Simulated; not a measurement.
# Co2Cu4O6, PBE: a self-consistent calculation at fixed positions

Program: an electronic-structure code (development build), plane waves with its own PAW datasets. The cell is disordered. It was generated, and needn't be a real material.

## Input

Lengths are in Å, energies in eV and positions fractional. Keys for the starting density, mixing and convergence are left out.

```yaml
crystal:
  lattice:
    - [5.153036, -0.327325, -0.738687]
    - [0.068507, 5.384104, -0.003656]
    - [-1.329363, 1.07275, 4.642325]
  atoms:
    - { symbol: Co, position: [0.071957, 0.490033, 0.297474] }
    - { symbol: Co, position: [0.362706, 0.134004, 0.201592] }
    - { symbol: Cu, position: [0.134829, 0.074703, 0.648612] }
    - { symbol: Cu, position: [0.04449, 0.463952, 0.801769] }
    - { symbol: Cu, position: [0.501034, 0.71579, 0.578102] }
    - { symbol: Cu, position: [0.439789, 0.734111, 0.045498] }
    - { symbol: O, position: [0.537116, 0.171996, 0.652709] }
    - { symbol: O, position: [0.7479, 0.960035, 0.382647] }
    - { symbol: O, position: [0.937927, 0.808876, 0.903964] }
    - { symbol: O, position: [0.800472, 0.660674, 0.404419] }
    - { symbol: O, position: [0.722577, 0.112378, 0.034908] }
    - { symbol: O, position: [0.480187, 0.361886, 0.860789] }
kpoints:
  mp_grid: { grid: [4, 4, 4], shift: [0.5, 0.5, 0.5] }
magnetization:
  spin_polarized: false
scf:
  occupations: { method: fermi_dirac }
  lower_state_search: "off"
hamiltonian:
  pseudopotentials: { kind: paw }
  xc: pbe
basis:
  ecutwfc: 420
```

## Result

- Free energy: -40133.2494 eV per cell, -3344.4375 eV per atom (its zero depends on the PAW datasets)
- Energy extrapolated to zero smearing: -40133.0215 eV per cell
- Valence electrons: 146
- k-points at the start of the run: 32
- Spin: not polarised

Electrons near each atom are the smooth valence density's integral over a sphere (radii in Å: Co 1.39, Cu 1.40, O 0.95). The spheres may overlap, only waves up to 11 Å⁻¹ are summed, and the values aren't ionic charges.

| Atom | Electrons |
|---|---|
| Co 1 | 16.52 |
| Co 2 | 16.67 |
| Cu 3 | 18.69 |
| Cu 4 | 18.88 |
| Cu 5 | 18.67 |
| Cu 6 | 18.74 |
| O 7 | 5.48 |
| O 8 | 5.59 |
| O 9 | 5.43 |
| O 10 | 5.64 |
| O 11 | 5.43 |
| O 12 | 5.50 |

Long-wave Fourier components of the smooth valence density, as the integral over the cell of the density times exp(-iG·r), in electrons:

| h k l | d, Å | Re | Im |
|---|---|---|---|
| 0 1 0 | 5.256 | -4.42 | 8.64 |
| 1 0 0 | 4.748 | -6.10 | -23.3 |
| 0 0 1 | 4.406 | -1.56 | 7.96 |
| 1 0 -1 | 4.205 | -8.18 | -14.7 |
| 0 1 1 | 3.794 | -2.81 | -3.60 |
| 1 1 0 | 3.600 | -29.5 | -17.6 |
| 1 -1 -1 | 3.583 | -13.1 | -10.9 |
| 1 -1 0 | 3.452 | -5.75 | 18.8 |
| 0 1 -1 | 3.072 | -5.87 | 0.38 |
| 1 1 -1 | 3.049 | -7.25 | -3.10 |
| 1 0 1 | 2.720 | -4.25 | 6.52 |
| 0 2 0 | 2.628 | 1.39 | -25.7 |
| 1 1 1 | 2.584 | 15.9 | 24.9 |
| 2 0 -1 | 2.580 | -18.4 | 1.40 |

This state isn't known to be the ground state. Spin polarisation was switched off, and a magnetic state may lie much lower.
